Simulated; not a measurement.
# Be4B2, PBE: a self-consistent calculation at fixed positions

Program: an electronic-structure code (development build), plane waves with its own PAW datasets. The cell is strained, with displaced atoms. It was generated, and needn't be a real material.

## Input

Lengths are in Å, energies in eV and positions fractional. Keys for the starting density, mixing and convergence are left out.

```yaml
crystal:
  lattice:
    - [-4.812892, 2.330776, 2.301486]
    - [2.394419, -0.082541, 2.359973]
    - [2.397356, 2.398073, -0.085478]
  atoms:
    - { symbol: Be, position: [0.130265, 0.381866, 0.391198] }
    - { symbol: Be, position: [0.637547, 0.836666, 0.929509] }
    - { symbol: Be, position: [0.35785, 0.163199, 0.109135] }
    - { symbol: Be, position: [0.862227, 0.542079, 0.664625] }
    - { symbol: B, position: [0.025886, 0.09202, 0.960141] }
    - { symbol: B, position: [0.520362, 0.521087, 0.446107] }
kpoints:
  mp_grid: { grid: [4, 6, 6], shift: [0.0, 0.5, 0.0] }
magnetization:
  spin_polarized: false
scf:
  occupations: { method: fermi_dirac }
  lower_state_search: "off"
hamiltonian:
  pseudopotentials: { kind: paw }
  xc: pbe
basis:
  ecutwfc: 420
```

## Result

- Free energy: -681.0591 eV per cell, -113.5099 eV per atom (its zero depends on the PAW datasets)
- Energy extrapolated to zero smearing: -681.0263 eV per cell
- Valence electrons: 14
- k-points at the start of the run: 72
- Spin: not polarised

Electrons near each atom are the smooth valence density's integral over a sphere (radii in Å: Be 1.31, B 1.15). The spheres may overlap, only waves up to 11 Å⁻¹ are summed, and the values aren't ionic charges.

| Atom | Electrons |
|---|---|
| Be 1 | 2.29 |
| Be 2 | 2.29 |
| Be 3 | 2.40 |
| Be 4 | 2.42 |
| B 5 | 3.03 |
| B 6 | 2.95 |

Long-wave Fourier components of the smooth valence density, as its integral over the cell times exp(-iG·r), in electrons:

| h k l | d, Å | Re | Im |
|---|---|---|---|
| 1 0 0 | 5.411 | 0.08 | -0.07 |
| 0 0 1 | 2.941 | 0.30 | -0.11 |
| 0 1 0 | 2.906 | -0.62 | -0.91 |
| 1 -1 -1 | 2.867 | 0.29 | 0.90 |
| 1 0 -1 | 2.822 | 2.32 | -1.24 |
| 1 -1 0 | 2.817 | 2.64 | 0.66 |
| 2 0 0 | 2.705 | 1.92 | -0.77 |
| 0 1 1 | 2.689 | 2.44 | -0.15 |
| 2 -1 -1 | 2.401 | 0.69 | -0.56 |
| 1 0 1 | 2.398 | 0.81 | 0.46 |
| 1 1 0 | 2.363 | 0.59 | -1.13 |
| 2 -1 0 | 2.225 | -0.29 | 0.26 |
| 2 0 -1 | 2.215 | 0.14 | 0.04 |
| 1 1 1 | 2.117 | 0.04 | -0.34 |

This state isn't known to be the ground state.
